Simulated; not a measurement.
# Cl2Cu2Y2Se2, LDA: a self-consistent calculation at fixed positions

Program: an electronic-structure code (development build), plane waves with its own PAW datasets. The cell is a known structure type with other elements put in, then strained and with its atoms displaced. It was generated, and needn't be a real material.

## Input

Lengths are in Å, energies in eV and positions fractional. Keys for the starting density, mixing and convergence are left out.

```yaml
crystal:
  lattice:
    - [4.241236, 0.007063, -0.08184]
    - [0.007063, 4.305381, -0.058627]
    - [-0.177737, -0.127323, 9.307975]
  atoms:
    - { symbol: Cl, position: [0.722943, 0.329326, 0.021285] }
    - { symbol: Cl, position: [0.211219, 0.720525, 0.989199] }
    - { symbol: Cu, position: [0.821303, 0.261968, 0.499107], spin: 1, spin_axis: [0.16228, 0.90029, -0.4039] }
    - { symbol: Cu, position: [0.258296, 0.730355, 0.488224], spin: 1, spin_axis: [0.97172, -0.16868, 0.16525] }
    - { symbol: "Y", position: [0.265747, 0.255271, 0.139015] }
    - { symbol: "Y", position: [0.799395, 0.750794, 0.840306] }
    - { symbol: Se, position: [0.210209, 0.32281, 0.667267] }
    - { symbol: Se, position: [0.790412, 0.750523, 0.343768] }
kpoints:
  mp_grid: { grid: [4, 4, 2], shift: [0.0, 0.5, 0.0] }
magnetization:
  noncollinear: true
  spin_orbit: false
scf:
  occupations: { method: fermi_dirac }
hamiltonian:
  pseudopotentials: { kind: paw }
  xc: lda
basis:
  ecutwfc: 420
```

## Result

- Free energy: -33461.7356 eV per cell, -4182.7169 eV per atom (its zero depends on the PAW datasets)
- Energy extrapolated to zero smearing: -33461.6518 eV per cell
- Valence electrons: 106
- k-points at the start of the run: 16
- Spin: spinor wavefunctions, with every site's spin moment under 0.01 μB

Electrons near each atom are the smooth valence density's integral over a sphere (radii in Å: Cl 1.28, Cu 1.40, Y 1.40, Se 1.40). The spheres may overlap, only waves up to 11 Å⁻¹ are summed, and the values aren't ionic charges.

| Atom | Electrons |
|---|---|
| Cl 1 | 6.53 |
| Cl 2 | 6.60 |
| Cu 3 | 18.53 |
| Cu 4 | 18.45 |
| Y 5 | 9.20 |
| Y 6 | 9.16 |
| Se 7 | 15.10 |
| Se 8 | 15.05 |

Long-wave Fourier components of the smooth valence density, as its integral over the cell times exp(-iG·r), in electrons:

| h k l | d, Å | Re | Im |
|---|---|---|---|
| 0 0 1 | 9.300 | -28.2 | -0.57 |
| 0 0 2 | 4.650 | 27.2 | 2.21 |
| 0 1 0 | 4.304 | -12.6 | 1.76 |
| 1 0 0 | 4.239 | 14.7 | -1.92 |
| 0 1 -1 | 3.947 | -6.95 | 2.84 |
| 1 0 -1 | 3.914 | -18.4 | -2.62 |
| 0 1 1 | 3.866 | 12.4 | -5.77 |
| 1 0 1 | 3.803 | 1.65 | 2.52 |
| 0 1 -2 | 3.203 | 30.5 | -5.00 |
| 1 0 -2 | 3.194 | 29.2 | -3.92 |
| 0 1 2 | 3.117 | -35.5 | 4.22 |
| 0 0 3 | 3.100 | -10.4 | -8.55 |
| 1 0 2 | 3.075 | -22.7 | 1.31 |
| 1 1 0 | 3.024 | 2.12 | 1.50 |

This state isn't known to be the ground state.
